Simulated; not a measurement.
# SrSb2O6, a composed functional: a self-consistent calculation at fixed positions

Program: an electronic-structure code (development build), plane waves with its own PAW datasets. The cell is strained, with displaced atoms. It was generated, and needn't be a real material.

## Input

Lengths are in Å, energies in eV and positions fractional. Keys for the starting density, mixing and convergence are left out.

```yaml
crystal:
  lattice:
    - [2.543996, 4.478597, -0.071487]
    - [-2.629425, 4.52792, -0.095346]
    - [0.024283, -0.098029, 5.114887]
  atoms:
    - { symbol: Sr, position: [0.972636, 0.005482, 0.97355] }
    - { symbol: Sb, position: [0.312759, 0.3728, 0.513695] }
    - { symbol: Sb, position: [0.686975, 0.681067, 0.509346] }
    - { symbol: O, position: [0.390946, 0.642417, 0.294617] }
    - { symbol: O, position: [0.988831, 0.406943, 0.267325] }
    - { symbol: O, position: [0.628098, 0.960969, 0.30502] }
    - { symbol: O, position: [0.032175, 0.604971, 0.668304] }
    - { symbol: O, position: [0.623779, 0.363903, 0.662115] }
    - { symbol: O, position: [0.41215, 0.986454, 0.728407] }
kpoints:
  mp_grid: { grid: [4, 4, 4], shift: [0.0, 0.5, 0.0] }
magnetization:
  spin_polarized: false
scf:
  occupations: { method: fermi_dirac }
  lower_state_search: "off"
hamiltonian:
  pseudopotentials: { kind: paw }
  xc: { exchange: r2scan, correlation: pbe }
basis:
  ecutwfc: 500
```

## Result

- Free energy: -19960.7169 eV per cell, -2217.8574 eV per atom (its zero depends on the PAW datasets)
- Energy extrapolated to zero smearing: -19960.7169 eV per cell
- Valence electrons: 76
- k-points at the start of the run: 32
- Spin: not polarised

Electrons near each atom are the smooth valence density's integral over a sphere (radii in Å: Sr 1.40, Sb 1.40, O 0.95). The spheres may overlap, only waves up to 11 Å⁻¹ are summed, and the values aren't ionic charges.

| Atom | Electrons |
|---|---|
| Sr 1 | 8.03 |
| Sb 2 | 15.44 |
| Sb 3 | 15.18 |
| O 4 | 5.86 |
| O 5 | 5.86 |
| O 6 | 5.97 |
| O 7 | 6.39 |
| O 8 | 6.03 |
| O 9 | 5.85 |

Long-wave Fourier components of the smooth valence density, as its integral over the cell times exp(-iG·r), in electrons:

| h k l | d, Å | Re | Im |
|---|---|---|---|
| 0 0 1 | 5.112 | -26.8 | 1.64 |
| 0 1 0 | 4.521 | -10.7 | 4.16 |
| 1 1 0 | 4.500 | -11.3 | 2.64 |
| 1 0 0 | 4.449 | -7.82 | 1.85 |
| 1 1 -1 | 3.443 | 18.2 | -3.79 |
| 0 1 -1 | 3.432 | 16.2 | -4.14 |
| 1 0 -1 | 3.374 | 12.8 | 0.15 |
| 0 1 1 | 3.343 | 20.6 | -1.37 |
| 1 0 1 | 3.338 | 15.2 | -1.11 |
| 1 1 1 | 3.317 | 12.5 | -2.04 |
| 1 2 0 | 2.617 | 8.72 | -6.18 |
| 1 -1 0 | 2.586 | 5.27 | 5.26 |
| 2 1 0 | 2.574 | 8.96 | 0.15 |
| 0 0 2 | 2.556 | 0.47 | -3.54 |

This state isn't known to be the ground state.
